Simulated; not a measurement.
# Al2Li2Tl2, a composed functional: a self-consistent calculation at fixed positions

Program: an electronic-structure code (development build), plane waves with its own PAW datasets. The cell is a known structure type with other elements put in, at an estimated volume. It was generated, and needn't be a real material.

## Input

Lengths are in Å, energies in eV and positions fractional. Keys for the starting density, mixing and convergence are left out.

```yaml
crystal:
  lattice:
    - [4.369671, 0.0, 0.0]
    - [-2.184836, 3.784247, 0.0]
    - [0.0, 0.0, 7.088882]
  atoms:
    - { symbol: Al, position: [0.3333, 0.6667, 0.0] }
    - { symbol: Al, position: [0.6666, 0.3333, 0.5] }
    - { symbol: Li, position: [0.0, 0.0, 0.159] }
    - { symbol: Li, position: [0.0, 0.0, 0.659] }
    - { symbol: Tl, position: [0.3333, 0.6667, 0.391] }
    - { symbol: Tl, position: [0.6666, 0.3333, 0.891] }
kpoints:
  mp_grid: { grid: [5, 5, 3], shift: [0.0, 0.0, 0.0] }
magnetization:
  spin_polarized: false
scf:
  occupations: { method: fermi_dirac, width: 0.0588 }
  lower_state_search: "off"
hamiltonian:
  pseudopotentials: { kind: paw }
  xc:
    exchange: { pbe: { weight: 1.0, kappa: 1.211, mu: 0.1383 } }
    correlation: { pbe: { weight: 1.0, beta: 0.0352 } }
basis:
  ecutwfc: 420
```

## Result

- Free energy: -24139.4974 eV per cell, -4023.2496 eV per atom (its zero depends on the PAW datasets)
- Energy extrapolated to zero smearing: -24139.4767 eV per cell
- Valence electrons: 38
- k-points at the start of the run: 24
- Spin: not polarised

Electrons near each atom are the smooth valence density's integral over a sphere (radii in Å: Al 1.40, Li 1.40, Tl 1.40). The spheres may overlap, only waves up to 11 Å⁻¹ are summed, and the values aren't ionic charges.

| Atom | Electrons |
|---|---|
| Al 1 | 2.13 |
| Al 2 | 2.13 |
| Li 3 | 2.65 |
| Li 4 | 2.65 |
| Tl 5 | 11.56 |
| Tl 6 | 11.56 |

Long-wave Fourier components of the smooth valence density, as its integral over the cell times exp(-iG·r), in electrons:

| h k l | d, Å | Re | Im |
|---|---|---|---|
| 0 1 0 | 3.784 | -5.46 | 0.00 |
| 1 0 0 | 3.784 | -5.47 | 0.00 |
| 1 -1 0 | 3.784 | -5.47 | 0.00 |
| 0 0 2 | 3.544 | 3.38 | 12.2 |
| 0 1 1 | 3.338 | 8.44 | -9.07 |
| 0 1 -1 | 3.338 | -8.44 | -9.07 |
| 1 0 1 | 3.338 | -8.44 | 9.06 |
| 1 0 -1 | 3.338 | 8.43 | 9.07 |
| 1 -1 1 | 3.338 | 8.44 | -9.06 |
| 1 -1 -1 | 3.338 | -8.43 | -9.07 |
| 0 1 2 | 2.587 | -2.69 | -8.63 |
| 0 1 -2 | 2.587 | -2.69 | 8.63 |
| 1 0 2 | 2.587 | -2.69 | -8.64 |
| 1 0 -2 | 2.587 | -2.70 | 8.64 |

This state isn't known to be the ground state.
